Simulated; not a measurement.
# S6P2Hg2, a composed functional: a self-consistent calculation at fixed positions

Program: an electronic-structure code (development build), plane waves with its own PAW datasets. The cell is strained, with displaced atoms. It was generated, and needn't be a real material.

## Input

Lengths are in Å, energies in eV and positions fractional. Keys for the starting density, mixing and convergence are left out.

```yaml
crystal:
  lattice:
    - [6.498937, -0.033281, -0.131579]
    - [-3.199797, 5.640609, -0.002495]
    - [-2.131178, -2.08301, 6.564957]
  atoms:
    - { symbol: S, position: [0.078166, 0.341816, 0.189829] }
    - { symbol: S, position: [0.924936, 0.664356, 0.815331] }
    - { symbol: S, position: [0.282183, 0.249644, 0.736389] }
    - { symbol: S, position: [0.708555, 0.742139, 0.255026] }
    - { symbol: S, position: [0.508181, 0.142965, 0.2773] }
    - { symbol: S, position: [0.500443, 0.864456, 0.720605] }
    - { symbol: P, position: [0.449523, 0.437342, 0.329662] }
    - { symbol: P, position: [0.541956, 0.564771, 0.667849] }
    - { symbol: Hg, position: [0.88678, 0.247444, 0.66309] }
    - { symbol: Hg, position: [0.108153, 0.743021, 0.338007] }
kpoints:
  mp_grid: { grid: [4, 4, 3], shift: [0.5, 0.5, 0.0] }
magnetization:
  spin_polarized: false
scf:
  occupations: { method: cold, width: 0.1674 }
  lower_state_search: "off"
hamiltonian:
  pseudopotentials: { kind: paw }
  xc: { exchange: slater, correlation: none }
basis:
  ecutwfc: 420
```

## Result

- Free energy: -32992.2846 eV per cell, -3299.2285 eV per atom (its zero depends on the PAW datasets)
- Energy extrapolated to zero smearing: -32992.2846 eV per cell
- Valence electrons: 86
- k-points at the start of the run: 24
- Spin: not polarised

Electrons near each atom are the smooth valence density's integral over a sphere (radii in Å: S 1.32, P 1.39, Hg 1.40). The spheres may overlap, only waves up to 11 Å⁻¹ are summed, and the values aren't ionic charges.

| Atom | Electrons |
|---|---|
| S 1 | 5.34 |
| S 2 | 5.25 |
| S 3 | 5.25 |
| S 4 | 5.25 |
| S 5 | 5.18 |
| S 6 | 5.24 |
| P 7 | 5.17 |
| P 8 | 5.11 |
| Hg 9 | 18.49 |
| Hg 10 | 18.48 |

Long-wave Fourier components of the smooth valence density, as the integral over the cell of the density times exp(-iG·r), in electrons:

| h k l | d, Å | Re | Im |
|---|---|---|---|
| 0 0 1 | 6.495 | -20.8 | -0.06 |
| 1 -1 0 | 5.571 | -12.9 | 0.58 |
| 0 1 0 | 5.334 | -6.04 | -0.02 |
| 1 0 -1 | 5.233 | 9.36 | 0.14 |
| 1 0 0 | 5.108 | 16.2 | 0.34 |
| 0 1 -1 | 4.967 | -20.8 | -1.17 |
| 1 -1 -1 | 4.531 | 26.1 | -0.62 |
| 1 -1 1 | 3.979 | -9.08 | 0.00 |
| 0 1 1 | 3.600 | 19.0 | 1.32 |
| 1 0 -2 | 3.490 | -18.2 | -0.90 |
| 1 0 1 | 3.379 | -18.3 | 0.05 |
| 0 1 -2 | 3.273 | 25.8 | 1.09 |
| 1 1 -1 | 3.251 | -31.0 | -1.07 |
| 0 0 2 | 3.248 | -28.8 | -0.18 |

This state isn't known to be the ground state.
